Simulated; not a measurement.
# B3N6NaSr4, PBE: a self-consistent calculation at fixed positions

Program: an electronic-structure code (development build), plane waves with its own PAW datasets. The cell is strained, with displaced atoms. It was generated, and needn't be a real material.

## Input

Lengths are in Å, energies in eV and positions fractional. Keys for the starting density, mixing and convergence are left out.

```yaml
crystal:
  lattice:
    - [-3.783077, 3.839098, 3.81411]
    - [3.937657, -3.715115, 3.844707]
    - [3.685214, 3.617251, -3.690128]
  atoms:
    - { symbol: B, position: [0.997305, 0.504697, 0.483302] }
    - { symbol: B, position: [0.493058, 0.99734, 0.490231] }
    - { symbol: B, position: [0.499584, 0.512987, 0.004197] }
    - { symbol: "N", position: [0.003268, 0.323352, 0.325155] }
    - { symbol: "N", position: [0.318774, 0.00115, 0.332775] }
    - { symbol: "N", position: [0.97449, 0.656535, 0.663739] }
    - { symbol: "N", position: [0.666256, 0.003611, 0.67503] }
    - { symbol: "N", position: [0.306142, 0.314499, 0.996039] }
    - { symbol: "N", position: [0.688273, 0.708557, 0.023312] }
    - { symbol: Na, position: [0.985913, 0.98363, 0.980809] }
    - { symbol: Sr, position: [0.509915, 0.504518, 0.493245] }
    - { symbol: Sr, position: [0.499077, 0.997837, 0.023796] }
    - { symbol: Sr, position: [0.999301, 0.995018, 0.50003] }
    - { symbol: Sr, position: [0.999436, 0.50323, 0.006935] }
kpoints:
  mp_grid: { grid: [4, 3, 4], shift: [0.0, 0.5, 0.0] }
magnetization:
  spin_polarized: false
scf:
  occupations: { method: fermi_dirac }
  lower_state_search: "off"
hamiltonian:
  pseudopotentials: { kind: paw }
  xc: pbe
basis:
  ecutwfc: 420
```

## Result

- Free energy: -18448.6504 eV per cell, -1317.7607 eV per atom (its zero depends on the PAW datasets)
- Energy extrapolated to zero smearing: -18448.6504 eV per cell
- Valence electrons: 88
- k-points at the start of the run: 26
- Spin: not polarised

Electrons near each atom are the smooth valence density's integral over a sphere (radii in Å: B 1.15, N 1.02, Na 1.40, Sr 1.40). The spheres may overlap, only waves up to 11 Å⁻¹ are summed, and the values aren't ionic charges.

| Atom | Electrons |
|---|---|
| B 1 | 4.42 |
| B 2 | 4.88 |
| B 3 | 3.78 |
| N 4 | 5.08 |
| N 5 | 5.20 |
| N 6 | 5.07 |
| N 7 | 5.10 |
| N 8 | 4.92 |
| N 9 | 5.00 |
| Na 10 | 8.53 |
| Sr 11 | 8.07 |
| Sr 12 | 8.07 |
| Sr 13 | 8.09 |
| Sr 14 | 8.06 |

Long-wave Fourier components of the smooth valence density, as its integral over the cell times exp(-iG·r), in electrons:

| h k l | d, Å | Re | Im |
|---|---|---|---|
| 0 1 0 | 5.512 | 7.47 | 1.58 |
| 1 0 0 | 5.430 | 7.42 | 1.51 |
| 1 -1 0 | 5.399 | 6.76 | -0.10 |
| 1 0 -1 | 5.290 | 7.31 | -1.56 |
| 0 0 1 | 5.256 | 5.89 | -1.80 |
| 0 1 -1 | 5.251 | 6.68 | 0.29 |
| 1 1 -1 | 3.825 | -0.38 | 0.91 |
| 1 -1 -1 | 3.808 | 0.32 | 0.53 |
| 1 -1 1 | 3.726 | 0.76 | 2.80 |
| 1 1 0 | 3.172 | -8.15 | 0.44 |
| 1 -2 0 | 3.154 | -4.57 | -1.31 |
| 0 1 1 | 3.132 | -3.82 | 1.21 |
| 0 2 -1 | 3.128 | -7.50 | 1.84 |
| 2 0 -1 | 3.114 | -5.19 | 1.12 |

This state isn't known to be the ground state.
